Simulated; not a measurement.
# Lu2N6C3, PBE: a self-consistent calculation at fixed positions

Program: an electronic-structure code (development build), plane waves with its own PAW datasets. The cell matches entry 4332821 of the Crystallography Open Database, at 1.015 times its volume per atom.

## Input

Lengths are in Å, energies in eV and positions fractional. Keys for the starting density, mixing and convergence are left out.

```yaml
crystal:
  lattice:
    - [3.152158, 1.819902, 4.917943]
    - [-3.152158, 1.819902, 4.917943]
    - [0.0, -3.639795, 4.917943]
  atoms:
    - { symbol: Lu, position: [0.1716, 0.1716, 0.1716] }
    - { symbol: Lu, position: [0.8284, 0.8284, 0.8284] }
    - { symbol: "N", position: [0.8193, 0.4075, 0.0093] }
    - { symbol: "N", position: [0.0093, 0.8193, 0.4075] }
    - { symbol: "N", position: [0.4075, 0.0093, 0.8193] }
    - { symbol: "N", position: [0.9907, 0.5925, 0.1807] }
    - { symbol: "N", position: [0.5925, 0.1807, 0.9907] }
    - { symbol: "N", position: [0.1807, 0.9907, 0.5925] }
    - { symbol: C, position: [0.2975, 0.0, 0.7025] }
    - { symbol: C, position: [0.7025, 0.2975, 0.0] }
    - { symbol: C, position: [0.0, 0.7025, 0.2975] }
kpoints:
  mp_grid: { grid: [4, 4, 4], shift: [0.0, 0.0, 0.0] }
magnetization:
  spin_polarized: false
scf:
  occupations: { method: fermi_dirac }
  lower_state_search: "off"
hamiltonian:
  pseudopotentials: { kind: paw }
  xc: pbe
basis:
  ecutwfc: 420
```

## Result

- Free energy: -32529.4715 eV per cell, -2957.2247 eV per atom (its zero depends on the PAW datasets)
- Energy extrapolated to zero smearing: -32529.4715 eV per cell
- Valence electrons: 92
- k-points at the start of the run: 13
- Spin: not polarised

Electrons near each atom are the smooth valence density's integral over a sphere (radii in Å: Lu 1.40, N 1.02, C 1.06). The spheres may overlap, only waves up to 11 Å⁻¹ are summed, and the values aren't ionic charges.

| Atom | Electrons |
|---|---|
| Lu 1 | 22.97 |
| Lu 2 | 22.97 |
| N 3 | 5.40 |
| N 4 | 5.40 |
| N 5 | 5.40 |
| N 6 | 5.40 |
| N 7 | 5.40 |
| N 8 | 5.40 |
| C 9 | 5.27 |
| C 10 | 5.27 |
| C 11 | 5.27 |

Long-wave Fourier components of the smooth valence density, as the integral over the cell of the density times exp(-iG·r), in electrons:

| h k l | d, Å | Re | Im |
|---|---|---|---|
| 0 0 1 | 5.120 | 26.7 | 0.00 |
| 0 1 0 | 5.120 | 26.7 | 0.00 |
| 1 0 0 | 5.120 | 26.7 | 0.00 |
| 1 1 1 | 4.918 | -30.4 | 0.00 |
| 0 1 1 | 4.388 | -23.4 | 0.00 |
| 1 0 1 | 4.388 | -23.4 | 0.00 |
| 1 1 0 | 4.388 | -23.4 | 0.00 |
| 0 1 -1 | 3.152 | 22.9 | -20.5 |
| 1 0 -1 | 3.152 | 22.9 | 20.5 |
| 1 -1 0 | 3.152 | 22.9 | -20.5 |
| 1 1 2 | 3.056 | -10.2 | 0.00 |
| 1 2 1 | 3.056 | -10.2 | 0.00 |
| 2 1 1 | 3.056 | -10.2 | 0.00 |
| 1 -1 1 | 2.684 | 4.44 | 0.00 |

This state isn't known to be the ground state.
